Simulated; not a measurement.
# S6Y2B2, r2SCAN: a self-consistent calculation at fixed positions

Program: an electronic-structure code (development build), plane waves with its own PAW datasets. The cell is a crystal's, with a point defect. It was generated, and needn't be a real material.

## Input

Lengths are in Å, energies in eV and positions fractional. Keys for the starting density, mixing and convergence are left out.

```yaml
crystal:
  lattice:
    - [4.527915, -0.035373, -4.502957]
    - [-0.021296, 4.566497, 0.014077]
    - [4.604744, -0.007219, 4.579786]
  atoms:
    - { symbol: S, position: [0.006472, 0.001706, 0.99813] }
    - { symbol: "Y", position: [0.506429, 0.000576, 0.493183] }
    - { symbol: S, position: [0.241585, 0.501948, 0.743738] }
    - { symbol: S, position: [0.757965, 0.491943, 0.255953] }
    - { symbol: S, position: [0.002777, 0.998376, 0.508502] }
    - { symbol: "Y", position: [0.506648, 0.997022, 0.005354] }
    - { symbol: S, position: [0.254088, 0.508421, 0.254546] }
    - { symbol: S, position: [0.745526, 0.495455, 0.753916] }
    - { symbol: B, position: [0.005323, 0.504505, 0.497275] }
    - { symbol: B, position: [0.507004, 0.493119, 0.995627] }
kpoints:
  mp_grid: { grid: [3, 4, 3], shift: [0.0, 0.0, 0.5] }
magnetization:
  spin_polarized: false
scf:
  occupations: { method: fermi_dirac }
  lower_state_search: "off"
hamiltonian:
  pseudopotentials: { kind: paw }
  xc: r2scan
total_charge: 1
basis:
  ecutwfc: 500
```

## Result

- Free energy: -13474.0316 eV per cell, -1347.4032 eV per atom (its zero depends on the PAW datasets)
- Energy extrapolated to zero smearing: -13473.9292 eV per cell
- Valence electrons: 63
- k-points at the start of the run: 19
- Spin: not polarised

Electrons near each atom are the smooth valence density's integral over a sphere (radii in Å: S 1.32, Y 1.40, B 1.15). The spheres may overlap, only waves up to 11 Å⁻¹ are summed, and the values aren't ionic charges.

| Atom | Electrons |
|---|---|
| S 1 | 4.84 |
| Y 2 | 8.55 |
| S 3 | 5.10 |
| S 4 | 5.13 |
| S 5 | 5.09 |
| Y 6 | 8.95 |
| S 7 | 5.13 |
| S 8 | 5.14 |
| B 9 | 2.35 |
| B 10 | 2.62 |

Long-wave Fourier components of the smooth valence density, as its integral over the cell times exp(-iG·r), in electrons:

| h k l | d, Å | Re | Im |
|---|---|---|---|
| 0 0 1 | 6.494 | -0.20 | -0.34 |
| 1 0 0 | 6.385 | -7.48 | 0.46 |
| 0 1 0 | 4.566 | 2.41 | 0.02 |
| 1 0 1 | 4.566 | -4.06 | 1.07 |
| 1 0 -1 | 4.541 | -4.07 | -0.45 |
| 0 1 -1 | 3.739 | 0.14 | 0.22 |
| 1 -1 0 | 3.734 | -6.19 | 0.28 |
| 0 1 1 | 3.732 | 0.28 | -0.33 |
| 1 1 0 | 3.695 | -5.13 | 0.32 |
| 0 0 2 | 3.247 | 8.23 | 0.31 |
| 1 -1 1 | 3.244 | 2.64 | 0.70 |
| 1 -1 -1 | 3.230 | 2.53 | -1.04 |
| 1 1 1 | 3.214 | 2.51 | 0.01 |
| 1 1 -1 | 3.210 | 2.50 | -0.99 |

This state isn't known to be the ground state.
